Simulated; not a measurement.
# Zn4As2O10, r2SCAN: a self-consistent calculation at fixed positions

Program: an electronic-structure code (development build), plane waves with its own PAW datasets. The cell is strained, with displaced atoms. It was generated, and needn't be a real material.

## Input

Lengths are in Å, energies in eV and positions fractional. Keys for the starting density, mixing and convergence are left out.

```yaml
crystal:
  lattice:
    - [5.966365, -0.001715, 0.159098]
    - [1.566383, 6.487419, 0.089063]
    - [-0.082484, -1.369447, 5.246174]
  atoms:
    - { symbol: Zn, position: [0.756276, 0.486231, 0.368163] }
    - { symbol: Zn, position: [0.23943, 0.499156, 0.612208] }
    - { symbol: Zn, position: [0.271988, 0.188788, 0.022781] }
    - { symbol: Zn, position: [0.733087, 0.809763, 0.974657] }
    - { symbol: As, position: [0.762858, 0.273467, 0.824492] }
    - { symbol: As, position: [0.238686, 0.723872, 0.171316] }
    - { symbol: O, position: [0.022231, 0.151008, 0.791612] }
    - { symbol: O, position: [0.961305, 0.860421, 0.231865] }
    - { symbol: O, position: [0.611407, 0.120651, 0.945456] }
    - { symbol: O, position: [0.39368, 0.863206, 0.057836] }
    - { symbol: O, position: [0.61979, 0.33303, 0.576497] }
    - { symbol: O, position: [0.387774, 0.661749, 0.406333] }
    - { symbol: O, position: [0.26052, 0.502032, 0.961251] }
    - { symbol: O, position: [0.757363, 0.487624, 0.024803] }
    - { symbol: O, position: [0.119992, 0.280972, 0.35675] }
    - { symbol: O, position: [0.889184, 0.688135, 0.64957] }
kpoints:
  mp_grid: { grid: [3, 3, 4], shift: [0.5, 0.0, 0.0] }
magnetization:
  spin_polarized: false
scf:
  occupations: { method: cold, width: 0.0478 }
  lower_state_search: "off"
hamiltonian:
  pseudopotentials: { kind: paw }
  xc: r2scan
basis:
  ecutwfc: 500
```

## Result

- Free energy: -28709.8967 eV per cell, -1794.3685 eV per atom (its zero depends on the PAW datasets)
- Energy extrapolated to zero smearing: -28709.8969 eV per cell
- Valence electrons: 138
- k-points at the start of the run: 19
- Spin: not polarised

Electrons near each atom are the smooth valence density's integral over a sphere (radii in Å: Zn 1.40, As 1.40, O 0.95). The spheres may overlap, only waves up to 11 Å⁻¹ are summed, and the values aren't ionic charges.

| Atom | Electrons |
|---|---|
| Zn 1 | 11.61 |
| Zn 2 | 11.56 |
| Zn 3 | 11.63 |
| Zn 4 | 11.70 |
| As 5 | 17.75 |
| As 6 | 17.42 |
| O 7 | 5.95 |
| O 8 | 5.77 |
| O 9 | 5.80 |
| O 10 | 5.86 |
| O 11 | 5.83 |
| O 12 | 5.87 |
| O 13 | 5.95 |
| O 14 | 6.02 |
| O 15 | 5.51 |
| O 16 | 5.54 |

Long-wave Fourier components of the smooth valence density, as its integral over the cell times exp(-iG·r), in electrons:

| h k l | d, Å | Re | Im |
|---|---|---|---|
| 0 1 0 | 6.290 | -23.1 | -1.62 |
| 1 0 0 | 5.788 | 2.77 | 0.72 |
| 0 0 1 | 5.256 | 24.1 | -0.76 |
| 1 1 0 | 4.896 | 9.97 | -0.42 |
| 0 1 -1 | 4.631 | -1.15 | 1.11 |
| 1 0 1 | 4.034 | -23.0 | 1.59 |
| 1 1 -1 | 3.844 | 1.34 | 0.70 |
| 1 -1 0 | 3.820 | -8.07 | 0.95 |
| 1 0 -1 | 3.762 | 10.7 | -0.30 |
| 0 1 1 | 3.620 | 44.7 | 0.59 |
| 1 -1 1 | 3.424 | -10.0 | -0.33 |
| 1 1 1 | 3.368 | -20.5 | -2.24 |
| 0 2 0 | 3.145 | -20.0 | 0.20 |
| 1 2 0 | 3.099 | -21.3 | 0.12 |

This state isn't known to be the ground state.
